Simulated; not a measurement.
# Sr2Mo2O8, a composed functional: a self-consistent calculation at fixed positions

Program: an electronic-structure code (development build), plane waves with its own PAW datasets. The cell matches entry 2300460 of the Crystallography Open Database, at 1.038 times its volume per atom.

## Input

Lengths are in Å, energies in eV and positions fractional. Keys for the starting density, mixing and convergence are left out.

```yaml
crystal:
  lattice:
    - [-2.73492635, 2.73492635, 6.09546006]
    - [2.73492635, -2.73492635, 6.09546006]
    - [2.73492635, 2.73492635, -6.09546006]
  atoms:
    - { symbol: Sr, position: [0.875, 0.625, 0.25] }
    - { symbol: Sr, position: [0.125, 0.375, 0.75] }
    - { symbol: Mo, position: [0.375, 0.125, 0.25] }
    - { symbol: Mo, position: [0.625, 0.875, 0.75] }
    - { symbol: O, position: [0.15989, 0.2781, 0.34539] }
    - { symbol: O, position: [0.7781, 0.93271, 0.11821] }
    - { symbol: O, position: [0.43271, 0.8145, 0.15461] }
    - { symbol: O, position: [0.3145, 0.65989, 0.38179] }
    - { symbol: O, position: [0.84011, 0.7219, 0.65461] }
    - { symbol: O, position: [0.2219, 0.06729, 0.88179] }
    - { symbol: O, position: [0.56729, 0.1855, 0.84539] }
    - { symbol: O, position: [0.6855, 0.34011, 0.61821] }
kpoints:
  mp_grid: { grid: [4, 4, 5], shift: [0.5, 0.5, 0.5] }
magnetization:
  spin_polarized: false
scf:
  occupations: { method: fermi_dirac }
  lower_state_search: "off"
hamiltonian:
  pseudopotentials: { kind: paw }
  xc: { exchange: { slater: 0.68, pbe: 0.32 }, correlation: pbe }
basis:
  ecutwfc: 420
```

## Result

- Free energy: -21028.9186 eV per cell, -1752.4099 eV per atom (its zero depends on the PAW datasets)
- Energy extrapolated to zero smearing: -21028.9186 eV per cell
- Valence electrons: 96
- k-points at the start of the run: 40
- Spin: not polarised

Electrons near each atom are the smooth valence density's integral over a sphere (radii in Å: Sr 1.40, Mo 1.40, O 0.95). The spheres may overlap, only waves up to 11 Å⁻¹ are summed, and the values aren't ionic charges.

| Atom | Electrons |
|---|---|
| Sr 1 | 7.99 |
| Sr 2 | 7.99 |
| Mo 3 | 14.60 |
| Mo 4 | 14.60 |
| O 5 | 5.72 |
| O 6 | 5.72 |
| O 7 | 5.72 |
| O 8 | 5.72 |
| O 9 | 5.72 |
| O 10 | 5.72 |
| O 11 | 5.72 |
| O 12 | 5.72 |

Long-wave Fourier components of the smooth valence density, as its integral over the cell times exp(-iG·r), in electrons:

| h k l | d, Å | Re | Im |
|---|---|---|---|
| 0 1 0 | 4.990 | 11.6 | 0.00 |
| 0 1 -1 | 4.990 | 11.6 | 0.00 |
| 1 0 0 | 4.990 | -11.6 | 0.00 |
| 1 0 -1 | 4.990 | 11.6 | 0.00 |
| 2 0 -1 | 3.266 | -27.9 | 0.00 |
| 0 2 -1 | 3.266 | 27.9 | 0.00 |
| 1 1 0 | 3.266 | -27.9 | 0.00 |
| 1 1 -2 | 3.266 | 27.9 | 0.00 |
| 1 2 -2 | 3.262 | 12.3 | 0.00 |
| 1 2 -1 | 3.262 | -12.3 | 0.00 |
| 2 1 -2 | 3.262 | -12.3 | 0.00 |
| 2 1 -1 | 3.262 | -12.3 | 0.00 |
| 2 2 -2 | 3.048 | -10.4 | 0.00 |
| 1 -1 1 | 2.735 | -3.25 | 0.00 |

This state isn't known to be the ground state.
